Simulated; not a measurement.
# Ag4Cd2Mg2PbNiF6, r2SCAN: a self-consistent calculation at fixed positions

Program: an electronic-structure code (development build), plane waves with its own PAW datasets. The cell is a stack of two films. It was generated, and needn't be a real material.

## Input

Lengths are in Å, energies in eV and positions fractional. Keys for the starting density, mixing and convergence are left out.

```yaml
crystal:
  lattice:
    - [4.968336, 0.07688, 0.021282]
    - [-2.414551, 4.506982, 0.031488]
    - [0.052438, 0.114636, 12.450166]
  atoms:
    - { symbol: Ag, position: [0.500435, 0.342622, 0.09163] }
    - { symbol: Ag, position: [0.830857, 0.053976, 0.382387] }
    - { symbol: Ag, position: [0.222607, 0.753751, 0.227519] }
    - { symbol: Ag, position: [0.508551, 0.342705, 0.51137] }
    - { symbol: Cd, position: [0.147516, 0.665921, 0.027947] }
    - { symbol: Cd, position: [0.479295, 0.343755, 0.288263] }
    - { symbol: Mg, position: [0.880203, 0.068852, 0.16583] }
    - { symbol: Mg, position: [0.214608, 0.740888, 0.432226] }
    - { symbol: Pb, position: [0.37814, 0.630968, 0.689608] }
    - { symbol: Ni, position: [0.069915, 0.102144, 0.894867] }
    - { symbol: F, position: [0.43534, 0.001532, 0.577571] }
    - { symbol: F, position: [0.285542, 0.881333, 0.860874] }
    - { symbol: F, position: [0.828053, 0.878024, 0.747607] }
    - { symbol: F, position: [0.381197, 0.31873, 0.797417] }
    - { symbol: F, position: [0.859215, 0.232869, 0.947443] }
    - { symbol: F, position: [0.987678, 0.442307, 0.658835] }
kpoints:
  mp_grid: { grid: [4, 4, 2], shift: [0.0, 0.5, 0.5] }
magnetization:
  spin_polarized: false
scf:
  occupations: { method: fermi_dirac }
  lower_state_search: "off"
hamiltonian:
  pseudopotentials: { kind: paw }
  xc: r2scan
basis:
  ecutwfc: 500
```

## Result

- Free energy: -73423.3307 eV per cell, -4588.9582 eV per atom (its zero depends on the PAW datasets)
- Energy extrapolated to zero smearing: -73423.2416 eV per cell
- Valence electrons: 210
- k-points at the start of the run: 16
- Spin: not polarised

Electrons near each atom are the smooth valence density's integral over a sphere (radii in Å: Ag 1.40, Cd 1.40, Mg 1.40, Pb 1.40, Ni 1.38, F 0.96). The spheres may overlap, only waves up to 11 Å⁻¹ are summed, and the values aren't ionic charges.

| Atom | Electrons |
|---|---|
| Ag 1 | 18.09 |
| Ag 2 | 18.00 |
| Ag 3 | 18.16 |
| Ag 4 | 18.48 |
| Cd 5 | 18.74 |
| Cd 6 | 18.85 |
| Mg 7 | 8.79 |
| Mg 8 | 8.85 |
| Pb 9 | 12.52 |
| Ni 10 | 18.67 |
| F 11 | 6.87 |
| F 12 | 6.71 |
| F 13 | 6.69 |
| F 14 | 6.77 |
| F 15 | 6.86 |
| F 16 | 6.87 |

Long-wave Fourier components of the smooth valence density, as its integral over the cell times exp(-iG·r), in electrons:

| h k l | d, Å | Re | Im |
|---|---|---|---|
| 0 0 1 | 12.448 | 8.62 | -20.8 |
| 0 0 2 | 6.224 | -0.33 | 6.01 |
| 0 1 0 | 4.543 | 0.68 | -18.0 |
| 1 0 0 | 4.415 | -11.3 | -33.8 |
| 1 -1 0 | 4.303 | -1.03 | -9.26 |
| 0 1 1 | 4.293 | -2.20 | 5.32 |
| 0 1 -1 | 4.243 | 5.42 | -0.83 |
| 1 0 1 | 4.183 | 32.1 | -5.49 |
| 0 0 3 | 4.149 | 1.41 | 1.24 |
| 1 0 -1 | 4.140 | 24.8 | -27.3 |
| 1 -1 -1 | 4.069 | 14.5 | -11.6 |
| 1 -1 1 | 4.065 | -14.1 | 7.78 |
| 0 1 2 | 3.702 | 8.67 | 21.0 |
| 0 1 -2 | 3.638 | -14.8 | -44.6 |

This state isn't known to be the ground state.
